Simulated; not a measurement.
# Cs4Ge6, PBE: a self-consistent calculation at fixed positions

Program: an electronic-structure code (development build), plane waves with its own PAW datasets. The cell is a known structure type with other elements put in, at an estimated volume. It was generated, and needn't be a real material.

## Input

Lengths are in Å, energies in eV and positions fractional. Keys for the starting density, mixing and convergence are left out.

```yaml
crystal:
  lattice:
    - [-5.032586, 0.0, 4.763092]
    - [5.032586, 0.0, 4.763092]
    - [0.0, 7.569571, 4.763092]
  atoms:
    - { symbol: Cs, position: [0.75, 0.25, 0.5] }
    - { symbol: Cs, position: [0.25, 0.75, 0.5] }
    - { symbol: Ge, position: [0.1246, 0.1246, 0.1424] }
    - { symbol: Ge, position: [0.267, 0.267, 0.8576] }
    - { symbol: Ge, position: [0.8754, 0.8754, 0.8576] }
    - { symbol: Ge, position: [0.733, 0.733, 0.1424] }
    - { symbol: Ge, position: [0.8565, 0.8565, 0.287] }
    - { symbol: Ge, position: [0.1435, 0.1435, 0.713] }
    - { symbol: Cs, position: [0.71227, 0.28773, 0.0] }
    - { symbol: Cs, position: [0.28773, 0.71227, 0.0] }
kpoints:
  mp_grid: { grid: [3, 3, 3], shift: [0.0, 0.0, 0.0] }
magnetization:
  spin_polarized: false
scf:
  occupations: { method: fermi_dirac }
  lower_state_search: "off"
hamiltonian:
  pseudopotentials: { kind: paw }
  xc: pbe
basis:
  ecutwfc: 420
```

## Result

- Free energy: -48449.9521 eV per cell, -4844.9952 eV per atom (its zero depends on the PAW datasets)
- Energy extrapolated to zero smearing: -48449.8323 eV per cell
- Valence electrons: 120
- k-points at the start of the run: 8
- Spin: not polarised

Electrons near each atom are the smooth valence density's integral over a sphere (radii in Å: Cs 1.40, Ge 1.40). The spheres may overlap, only waves up to 11 Å⁻¹ are summed, and the values aren't ionic charges.

| Atom | Electrons |
|---|---|
| Cs 1 | 6.72 |
| Cs 2 | 6.72 |
| Ge 3 | 13.33 |
| Ge 4 | 13.33 |
| Ge 5 | 13.33 |
| Ge 6 | 13.33 |
| Ge 7 | 13.32 |
| Ge 8 | 13.32 |
| Cs 9 | 6.76 |
| Cs 10 | 6.76 |

Long-wave Fourier components of the smooth valence density, as its integral over the cell times exp(-iG·r), in electrons:

| h k l | d, Å | Re | Im |
|---|---|---|---|
| 0 0 1 | 7.570 | 26.8 | 0.00 |
| 1 0 0 | 6.293 | 27.9 | 0.00 |
| 1 0 1 | 6.293 | 27.9 | 0.00 |
| 0 1 0 | 6.293 | 27.9 | 0.00 |
| 0 1 1 | 6.293 | 27.9 | 0.00 |
| 1 -1 0 | 5.033 | 50.8 | 0.00 |
| 1 1 1 | 4.763 | -13.2 | 0.00 |
| 1 -1 1 | 4.191 | 24.1 | 0.00 |
| 1 -1 -1 | 4.191 | 24.1 | 0.00 |
| 0 1 2 | 4.077 | -19.1 | 0.00 |
| 0 1 -1 | 4.077 | -19.1 | 0.00 |
| 1 0 2 | 4.077 | -19.1 | 0.00 |
| 1 0 -1 | 4.077 | -19.1 | 0.00 |
| 1 1 0 | 4.031 | -8.02 | 0.00 |

This state isn't known to be the ground state.
